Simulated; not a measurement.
# In4Au2Ca2, PBEsol: a self-consistent calculation at fixed positions

Program: an electronic-structure code (development build), plane waves with its own PAW datasets. The cell is strained, with displaced atoms. It was generated, and needn't be a real material.

## Input

Lengths are in Å, energies in eV and positions fractional. Keys for the starting density, mixing and convergence are left out.

```yaml
crystal:
  lattice:
    - [4.440608, 0.049721, -0.074854]
    - [2.161752, -5.129318, -0.056508]
    - [0.12461, -0.026973, -7.218084]
  atoms:
    - { symbol: In, position: [0.342811, 0.283688, 0.952674] }
    - { symbol: In, position: [0.605857, 0.751109, 0.435125] }
    - { symbol: In, position: [0.632411, 0.724322, 0.039483] }
    - { symbol: In, position: [0.347916, 0.275072, 0.552229] }
    - { symbol: Au, position: [0.777408, 0.432655, 0.754934] }
    - { symbol: Au, position: [0.204728, 0.56832, 0.247233] }
    - { symbol: Ca, position: [0.096085, 0.827547, 0.737032] }
    - { symbol: Ca, position: [0.915225, 0.150638, 0.239322] }
kpoints:
  mp_grid: { grid: [5, 4, 3], shift: [0.0, 0.0, 0.0] }
magnetization:
  spin_polarized: false
scf:
  occupations: { method: fermi_dirac }
  lower_state_search: "off"
hamiltonian:
  pseudopotentials: { kind: paw }
  xc: pbesol
basis:
  ecutwfc: 420
```

## Result

- Free energy: -51706.9744 eV per cell, -6463.3718 eV per atom (its zero depends on the PAW datasets)
- Energy extrapolated to zero smearing: -51706.9244 eV per cell
- Valence electrons: 110
- k-points at the start of the run: 31
- Spin: not polarised

Electrons near each atom are the smooth valence density's integral over a sphere (radii in Å: In 1.40, Au 1.40, Ca 1.40). The spheres may overlap, only waves up to 11 Å⁻¹ are summed, and the values aren't ionic charges.

| Atom | Electrons |
|---|---|
| In 1 | 11.73 |
| In 2 | 11.67 |
| In 3 | 11.73 |
| In 4 | 11.69 |
| Au 5 | 18.11 |
| Au 6 | 18.11 |
| Ca 7 | 8.57 |
| Ca 8 | 8.56 |

Long-wave Fourier components of the smooth valence density, as its integral over the cell times exp(-iG·r), in electrons:

| h k l | d, Å | Re | Im |
|---|---|---|---|
| 0 0 1 | 7.215 | 1.42 | -0.32 |
| 0 1 0 | 5.153 | -26.3 | 0.89 |
| 0 1 1 | 4.209 | 9.36 | -2.21 |
| 0 1 -1 | 4.178 | -14.7 | 0.97 |
| 1 0 0 | 4.110 | -6.19 | -2.86 |
| 1 1 0 | 4.043 | -6.86 | -0.74 |
| 1 0 1 | 3.616 | -10.3 | 1.21 |
| 0 0 2 | 3.607 | -11.9 | 0.21 |
| 1 1 1 | 3.580 | 12.5 | 0.14 |
| 1 0 -1 | 3.528 | 11.9 | 2.37 |
| 1 1 -1 | 3.476 | -12.5 | -1.62 |
| 0 1 2 | 2.966 | 10.4 | -1.44 |
| 0 1 -2 | 2.944 | 13.7 | -0.04 |
| 1 0 2 | 2.750 | -29.8 | -4.54 |

This state isn't known to be the ground state.
